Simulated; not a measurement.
# Sr4Ta2As4, a composed functional: a self-consistent calculation at fixed positions

Program: an electronic-structure code (development build), plane waves with its own PAW datasets. The cell is a known structure type with other elements put in, then strained and with its atoms displaced. It was generated, and needn't be a real material.

## Input

Lengths are in Å, energies in eV and positions fractional. Keys for the starting density, mixing and convergence are left out.

```yaml
crystal:
  lattice:
    - [4.193218, 0.018872, -0.005525]
    - [2.060732, -8.127489, -0.098696]
    - [0.009431, -0.086132, -7.429858]
  atoms:
    - { symbol: Sr, position: [0.297512, 0.426861, 0.401339] }
    - { symbol: Sr, position: [0.697811, 0.592089, 0.883039] }
    - { symbol: Sr, position: [0.476623, 0.067218, 0.738076] }
    - { symbol: Sr, position: [0.511001, 0.930143, 0.24481] }
    - { symbol: Ta, position: [0.088557, 0.804272, 0.589857] }
    - { symbol: Ta, position: [0.915147, 0.199786, 0.090599] }
    - { symbol: As, position: [0.064584, 0.88658, 0.935001] }
    - { symbol: As, position: [0.925921, 0.1312, 0.431976] }
    - { symbol: As, position: [0.320334, 0.341964, 0.975384] }
    - { symbol: As, position: [0.702013, 0.635015, 0.504808] }
kpoints:
  mp_grid: { grid: [5, 3, 3], shift: [0.0, 0.0, 0.0] }
magnetization:
  spin_polarized: false
scf:
  occupations: { method: fermi_dirac }
  lower_state_search: "off"
hamiltonian:
  pseudopotentials: { kind: paw }
  xc: { exchange: { b88: 0.84, slater: 0.16 }, correlation: pbe }
basis:
  ecutwfc: 420
```

## Result

- Free energy: -53336.7483 eV per cell, -5333.6748 eV per atom (its zero depends on the PAW datasets)
- Energy extrapolated to zero smearing: -53336.5966 eV per cell
- Valence electrons: 126
- k-points at the start of the run: 23
- Spin: not polarised

Electrons near each atom are the smooth valence density's integral over a sphere (radii in Å: Sr 1.40, Ta 1.40, As 1.40). The spheres may overlap, only waves up to 11 Å⁻¹ are summed, and the values aren't ionic charges.

| Atom | Electrons |
|---|---|
| Sr 1 | 8.16 |
| Sr 2 | 8.16 |
| Sr 3 | 8.24 |
| Sr 4 | 8.21 |
| Ta 5 | 11.18 |
| Ta 6 | 11.22 |
| As 7 | 14.24 |
| As 8 | 14.24 |
| As 9 | 14.37 |
| As 10 | 14.39 |

Long-wave Fourier components of the smooth valence density, as its integral over the cell times exp(-iG·r), in electrons:

| h k l | d, Å | Re | Im |
|---|---|---|---|
| 0 1 0 | 8.135 | 11.6 | -1.42 |
| 0 0 1 | 7.428 | -1.08 | 3.05 |
| 0 1 1 | 5.551 | -12.2 | -15.9 |
| 0 1 -1 | 5.423 | 17.9 | -13.2 |
| 1 0 0 | 4.069 | 11.7 | 0.56 |
| 0 2 0 | 4.067 | -4.74 | -1.30 |
| 1 1 0 | 4.052 | 9.03 | -1.41 |
| 0 0 2 | 3.714 | 35.4 | 15.3 |
| 0 2 1 | 3.603 | -3.05 | 26.9 |
| 1 0 -1 | 3.574 | -4.74 | -13.1 |
| 1 1 1 | 3.570 | -6.27 | 6.95 |
| 1 0 1 | 3.564 | 3.19 | -15.5 |
| 1 1 -1 | 3.544 | 6.23 | 10.2 |
| 0 2 -1 | 3.533 | -1.31 | 26.6 |

This state isn't known to be the ground state.
